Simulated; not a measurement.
# As2Mn2Rb2, a composed functional: a self-consistent calculation at fixed positions

Program: an electronic-structure code (development build), plane waves with its own PAW datasets. The cell is a slab in vacuum. It was generated, and needn't be a real material.

## Input

Lengths are in Å, energies in eV and positions fractional. Keys for the starting density, mixing and convergence are left out.

```yaml
crystal:
  lattice:
    - [4.509401, 0.0, 0.0]
    - [0.073706, 9.529259, 0.0]
    - [0.0, 0.0, 13.45395]
  atoms:
    - { symbol: As, position: [0.522389, 0.012901, 0.224962] }
    - { symbol: As, position: [0.970109, 0.59719, 0.274367] }
    - { symbol: Mn, position: [0.939498, 0.888847, 0.148536] }
    - { symbol: Mn, position: [0.49765, 0.005018, 0.034652] }
    - { symbol: Rb, position: [0.471543, 0.60025, 0.056679] }
    - { symbol: Rb, position: [0.018617, 0.250911, 0.145046] }
kpoints:
  mp_grid: { grid: [4, 2, 1], shift: [0.0, 0.5, 0.0] }
magnetization:
  spin_polarized: false
scf:
  occupations: { method: fermi_dirac }
  lower_state_search: "off"
hamiltonian:
  pseudopotentials: { kind: paw }
  xc:
    exchange: { pbe: { weight: 1.0, kappa: 1.085, mu: 0.166 } }
    correlation: { pbe: { weight: 1.0, beta: 0.0612 } }
basis:
  ecutwfc: 420
```

## Result

- Free energy: -23900.2816 eV per cell, -3983.3803 eV per atom (its zero depends on the PAW datasets)
- Energy extrapolated to zero smearing: -23900.0017 eV per cell
- Valence electrons: 78
- k-points at the start of the run: 4
- Spin: not polarised

Electrons near each atom are the smooth valence density's integral over a sphere (radii in Å: As 1.40, Mn 1.40, Rb 1.40). The spheres may overlap, only waves up to 11 Å⁻¹ are summed, and the values aren't ionic charges.

| Atom | Electrons |
|---|---|
| As 1 | 13.86 |
| As 2 | 13.56 |
| Mn 3 | 13.97 |
| Mn 4 | 13.97 |
| Rb 5 | 7.45 |
| Rb 6 | 7.48 |

Long-wave Fourier components of the smooth valence density, as the integral over the cell of the density times exp(-iG·r), in electrons:

| h k l | d, Å | Re | Im |
|---|---|---|---|
| 0 0 1 | 13.454 | 36.2 | -53.9 |
| 0 1 0 | 9.529 | 21.4 | 12.7 |
| 0 1 1 | 7.776 | 28.0 | -8.79 |
| 0 1 -1 | 7.776 | 8.80 | 15.0 |
| 0 0 2 | 6.727 | -14.0 | -31.3 |
| 0 1 2 | 5.496 | 4.27 | -23.3 |
| 0 1 -2 | 5.496 | 1.49 | 14.7 |
| 0 2 0 | 4.765 | 27.2 | -8.10 |
| 1 0 0 | 4.509 | -0.86 | 6.83 |
| 0 2 1 | 4.491 | 6.97 | -14.0 |
| 0 2 -1 | 4.491 | 18.5 | 19.2 |
| 0 0 3 | 4.485 | -4.82 | 2.16 |
| 1 0 1 | 4.276 | -3.96 | -7.75 |
| 1 0 -1 | 4.276 | -17.3 | 10.1 |

This state isn't known to be the ground state. Spin polarisation was switched off, and a magnetic state may lie much lower.
